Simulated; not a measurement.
# Zn4Pd2Sr2, r2SCAN: a self-consistent calculation at fixed positions

Program: an electronic-structure code (development build), plane waves with its own PAW datasets. The cell is a known structure type with other elements put in, then strained and with its atoms displaced. It was generated, and needn't be a real material.

## Input

Lengths are in Å, energies in eV and positions fractional. Keys for the starting density, mixing and convergence are left out.

```yaml
crystal:
  lattice:
    - [3.983885, 0.028609, -0.003762]
    - [1.956919, -4.931943, 0.035105]
    - [0.006818, 0.054753, -7.344766]
  atoms:
    - { symbol: Zn, position: [0.156839, 0.705856, 0.443943] }
    - { symbol: Zn, position: [0.862349, 0.27661, 0.950741] }
    - { symbol: Zn, position: [0.895221, 0.275349, 0.544875] }
    - { symbol: Zn, position: [0.144116, 0.716706, 0.056033] }
    - { symbol: Pd, position: [0.287269, 0.436717, 0.753621] }
    - { symbol: Pd, position: [0.706191, 0.570868, 0.252615] }
    - { symbol: Sr, position: [0.430091, 0.12215, 0.246632] }
    - { symbol: Sr, position: [0.563569, 0.882285, 0.748499] }
kpoints:
  mp_grid: { grid: [5, 4, 3], shift: [0.5, 0.0, 0.0] }
magnetization:
  spin_polarized: false
scf:
  occupations: { method: fermi_dirac }
  lower_state_search: "off"
hamiltonian:
  pseudopotentials: { kind: paw }
  xc: r2scan
basis:
  ecutwfc: 500
```

## Result

- Free energy: -34387.3217 eV per cell, -4298.4152 eV per atom (its zero depends on the PAW datasets)
- Energy extrapolated to zero smearing: -34387.2753 eV per cell
- Valence electrons: 104
- k-points at the start of the run: 31
- Spin: not polarised

Electrons near each atom are the smooth valence density's integral over a sphere (radii in Å: Zn 1.40, Pd 1.40, Sr 1.40). The spheres may overlap, only waves up to 11 Å⁻¹ are summed, and the values aren't ionic charges.

| Atom | Electrons |
|---|---|
| Zn 1 | 11.42 |
| Zn 2 | 11.37 |
| Zn 3 | 11.36 |
| Zn 4 | 11.40 |
| Pd 5 | 17.58 |
| Pd 6 | 17.62 |
| Sr 7 | 8.26 |
| Sr 8 | 8.25 |

Long-wave Fourier components of the smooth valence density, as its integral over the cell times exp(-iG·r), in electrons:

| h k l | d, Å | Re | Im |
|---|---|---|---|
| 0 0 1 | 7.344 | 0.12 | -1.20 |
| 0 1 0 | 4.946 | -25.7 | 0.17 |
| 0 1 -1 | 4.131 | -14.7 | -0.66 |
| 0 1 1 | 4.074 | 15.6 | 0.41 |
| 1 0 0 | 3.713 | 7.21 | -2.70 |
| 1 1 0 | 3.677 | 7.35 | -1.15 |
| 0 0 2 | 3.672 | -8.44 | 1.13 |
| 1 0 1 | 3.324 | 10.8 | 1.64 |
| 1 0 -1 | 3.304 | -12.3 | 0.53 |
| 1 1 -1 | 3.293 | 13.6 | 2.57 |
| 1 1 1 | 3.283 | -11.2 | 0.67 |
| 0 1 -2 | 2.970 | 8.76 | -0.25 |
| 0 1 2 | 2.927 | 9.52 | -3.22 |
| 1 0 2 | 2.620 | 28.1 | -1.20 |

This state isn't known to be the ground state.
